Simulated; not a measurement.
# Pt2Mn, r2SCANh: a self-consistent calculation at fixed positions

Program: an electronic-structure code (development build), plane waves with its own PAW datasets. The cell is a known structure type with other elements put in, then strained and with its atoms displaced. It was generated, and needn't be a real material.

## Input

Lengths are in Å, energies in eV and positions fractional. Keys for the starting density, mixing and convergence are left out.

```yaml
crystal:
  lattice:
    - [0.067116, 0.008337, 3.943101]
    - [2.744329, 0.000556, 0.047125]
    - [1.33944, 4.077391, -1.939206]
  atoms:
    - { symbol: Pt, position: [0.315012, 0.649137, 0.695479] }
    - { symbol: Pt, position: [0.627582, 0.353707, 0.292799] }
    - { symbol: Mn, position: [0.02344, 0.979604, 0.00016] }
kpoints:
  mp_grid: { grid: [3, 5, 3], shift: [0, 0, 0] }
magnetization:
  spin_polarized: false
scf:
  occupations: { method: fermi_dirac }
hamiltonian:
  pseudopotentials: { kind: paw }
  xc: r2scanh
basis:
  ecutwfc: 500
```

## Result

The hybrid ran on the mesh above. Its free energy and density were then corrected to a 5×7×5 mesh, by adding the change that an r2SCAN run showed between the two meshes.

- Free energy: -28972.1026 eV per cell, -9657.3675 eV per atom (its zero depends on the PAW datasets)
- Valence electrons: 51
- k-points at the start of the run: 23
- Spin: not polarised

Electrons near each atom are the smooth valence density's integral over a sphere (radii in Å: Pt 1.40, Mn 1.40). The spheres may overlap, only waves up to 11 Å⁻¹ are summed, and the values aren't ionic charges.

| Atom | Electrons |
|---|---|
| Pt 1 | 17.18 |
| Pt 2 | 17.18 |
| Mn 3 | 14.63 |

Long-wave Fourier components of the smooth valence density, as its integral over the cell times exp(-iG·r), in electrons:

| h k l | d, Å | Re | Im |
|---|---|---|---|
| 0 0 1 | 4.081 | 3.97 | -0.31 |
| 1 0 0 | 3.555 | -2.33 | -4.18 |
| 1 0 -1 | 3.543 | -4.14 | -3.91 |
| 0 1 1 | 2.600 | -1.58 | 0.89 |
| 0 1 0 | 2.600 | -1.89 | 1.32 |
| 1 1 0 | 2.288 | 24.0 | 2.51 |
| 1 0 1 | 2.244 | 22.5 | 1.95 |
| 1 0 -2 | 2.235 | 22.2 | 0.32 |
| 1 -1 -1 | 2.216 | 22.7 | 0.05 |
| 0 0 2 | 2.041 | -3.26 | -0.82 |
| 1 1 1 | 1.998 | 3.10 | -1.09 |
| 1 1 -1 | 1.994 | 4.34 | -0.57 |
| 2 0 -1 | 1.971 | 18.7 | 1.78 |
| 1 -1 0 | 1.949 | 3.01 | -2.75 |

This state isn't known to be the ground state.
